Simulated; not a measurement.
# O8TaTl2, a composed functional: a self-consistent calculation at fixed positions

Program: an electronic-structure code (development build), plane waves with its own PAW datasets. The cell is a crystal's, with a point defect. It was generated, and needn't be a real material.

## Input

Lengths are in Å, energies in eV and positions fractional. Keys for the starting density, mixing and convergence are left out.

```yaml
crystal:
  lattice:
    - [4.997577, -0.014647, -0.044876]
    - [-0.017512, 5.819097, -0.012256]
    - [-0.180601, -0.010552, 5.300703]
  atoms:
    - { symbol: O, position: [0.23495, 0.116674, 0.595804] }
    - { symbol: O, position: [0.76443, 0.113995, 0.905618] }
    - { symbol: O, position: [0.768255, 0.869001, 0.405392] }
    - { symbol: O, position: [0.235873, 0.884305, 0.088402] }
    - { symbol: O, position: [0.283074, 0.400207, 0.074232] }
    - { symbol: O, position: [0.708755, 0.392523, 0.429561] }
    - { symbol: O, position: [0.707757, 0.615846, 0.945873] }
    - { symbol: O, position: [0.279387, 0.593279, 0.563357] }
    - { symbol: Ta, position: [0.500859, 0.66781, 0.252167] }
    - { symbol: Tl, position: [0.008966, 0.189594, 0.248516] }
    - { symbol: Tl, position: [0.996658, 0.823882, 0.747122] }
kpoints:
  mp_grid: { grid: [4, 3, 4], shift: [0.5, 0.0, 0.0] }
magnetization:
  spin_polarized: false
scf:
  occupations: { method: fermi_dirac }
  lower_state_search: "off"
hamiltonian:
  pseudopotentials: { kind: paw }
  xc:
    exchange: { pbe: { weight: 1.0, kappa: 0.935, mu: 0.1848 } }
    correlation: { pbe: { weight: 1.0, beta: 0.0724 } }
basis:
  ecutwfc: 420
```

## Result

- Free energy: -37155.1525 eV per cell, -3377.7411 eV per atom (its zero depends on the PAW datasets)
- Energy extrapolated to zero smearing: -37154.8764 eV per cell
- Valence electrons: 87
- k-points at the start of the run: 24
- Spin: not polarised

Electrons near each atom are the smooth valence density's integral over a sphere (radii in Å: O 0.95, Ta 1.40, Tl 1.40). The spheres may overlap, only waves up to 11 Å⁻¹ are summed, and the values aren't ionic charges.

| Atom | Electrons |
|---|---|
| O 1 | 5.35 |
| O 2 | 5.34 |
| O 3 | 5.68 |
| O 4 | 5.63 |
| O 5 | 5.49 |
| O 6 | 5.44 |
| O 7 | 5.53 |
| O 8 | 5.47 |
| Ta 9 | 11.62 |
| Tl 10 | 11.40 |
| Tl 11 | 11.41 |

Long-wave Fourier components of the smooth valence density, as its integral over the cell times exp(-iG·r), in electrons:

| h k l | d, Å | Re | Im |
|---|---|---|---|
| 0 1 0 | 5.819 | 2.14 | 8.97 |
| 0 0 1 | 5.299 | 0.00 | -10.5 |
| 1 0 0 | 4.993 | 7.26 | -0.46 |
| 0 1 -1 | 3.926 | 6.34 | -5.29 |
| 0 1 1 | 3.910 | -5.00 | 5.90 |
| 1 -1 0 | 3.801 | 17.1 | 7.31 |
| 1 1 0 | 3.778 | 14.3 | -6.72 |
| 1 0 -1 | 3.715 | -0.02 | -7.87 |
| 1 0 1 | 3.558 | -0.47 | 7.76 |
| 1 -1 -1 | 3.133 | -17.1 | 3.92 |
| 1 1 -1 | 3.129 | 17.9 | 1.64 |
| 1 -1 1 | 3.046 | 15.7 | -2.84 |
| 1 1 1 | 3.026 | -16.6 | -3.17 |
| 0 2 0 | 2.909 | -6.31 | -4.37 |

This state isn't known to be the ground state.
